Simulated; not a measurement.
# Ga2Pt, PBE: a self-consistent calculation at fixed positions

Program: an electronic-structure code (development build), plane waves with its own PAW datasets. The cell is a known structure type with other elements put in, then strained and with its atoms displaced. It was generated, and needn't be a real material.

## Input

Lengths are in Å, energies in eV and positions fractional. Keys for the starting density, mixing and convergence are left out.

```yaml
crystal:
  lattice:
    - [3.003575, -0.017294, -0.00718]
    - [-0.017294, 2.943602, -0.022651]
    - [-0.014813, -0.046736, 6.14357]
  atoms:
    - { symbol: Ga, position: [0.492627, 0.464297, 0.289693] }
    - { symbol: Ga, position: [0.465257, 0.491436, 0.688124] }
    - { symbol: Pt, position: [0.01998, 0.996732, 0.989517] }
kpoints:
  mp_grid: { grid: [6, 6, 3], shift: [0.5, 0.0, 0.5] }
magnetization:
  spin_polarized: false
scf:
  occupations: { method: fermi_dirac }
  lower_state_search: "off"
hamiltonian:
  pseudopotentials: { kind: paw }
  xc: pbe
basis:
  ecutwfc: 420
```

## Result

- Free energy: -20090.0953 eV per cell, -6696.6984 eV per atom (its zero depends on the PAW datasets)
- Energy extrapolated to zero smearing: -20090.0768 eV per cell
- Valence electrons: 44
- k-points at the start of the run: 54
- Spin: not polarised

Electrons near each atom are the smooth valence density's integral over a sphere (radii in Å: Ga 1.40, Pt 1.40). The spheres may overlap, only waves up to 11 Å⁻¹ are summed, and the values aren't ionic charges.

| Atom | Electrons |
|---|---|
| Ga 1 | 11.98 |
| Ga 2 | 11.97 |
| Pt 3 | 16.89 |

Long-wave Fourier components of the smooth valence density, as its integral over the cell times exp(-iG·r), in electrons:

| h k l | d, Å | Re | Im |
|---|---|---|---|
| 0 0 1 | 6.143 | 8.47 | 0.53 |
| 0 0 2 | 3.071 | -3.53 | -0.58 |
| 1 0 0 | 3.003 | -7.11 | -3.76 |
| 0 1 0 | 2.943 | -7.04 | -2.27 |
| 1 0 -1 | 2.703 | 13.5 | -1.62 |
| 1 0 1 | 2.693 | 16.3 | 0.75 |
| 0 1 -1 | 2.670 | 16.3 | 0.02 |
| 0 1 1 | 2.639 | 13.3 | 1.62 |
| 1 0 -2 | 2.153 | 19.3 | -1.89 |
| 1 0 2 | 2.142 | 17.5 | 2.98 |
| 0 1 -2 | 2.142 | 17.9 | -0.78 |
| 1 -1 0 | 2.115 | 21.2 | -1.12 |
| 0 1 2 | 2.109 | 18.6 | 4.41 |
| 1 1 0 | 2.090 | 20.7 | 3.13 |

This state isn't known to be the ground state.
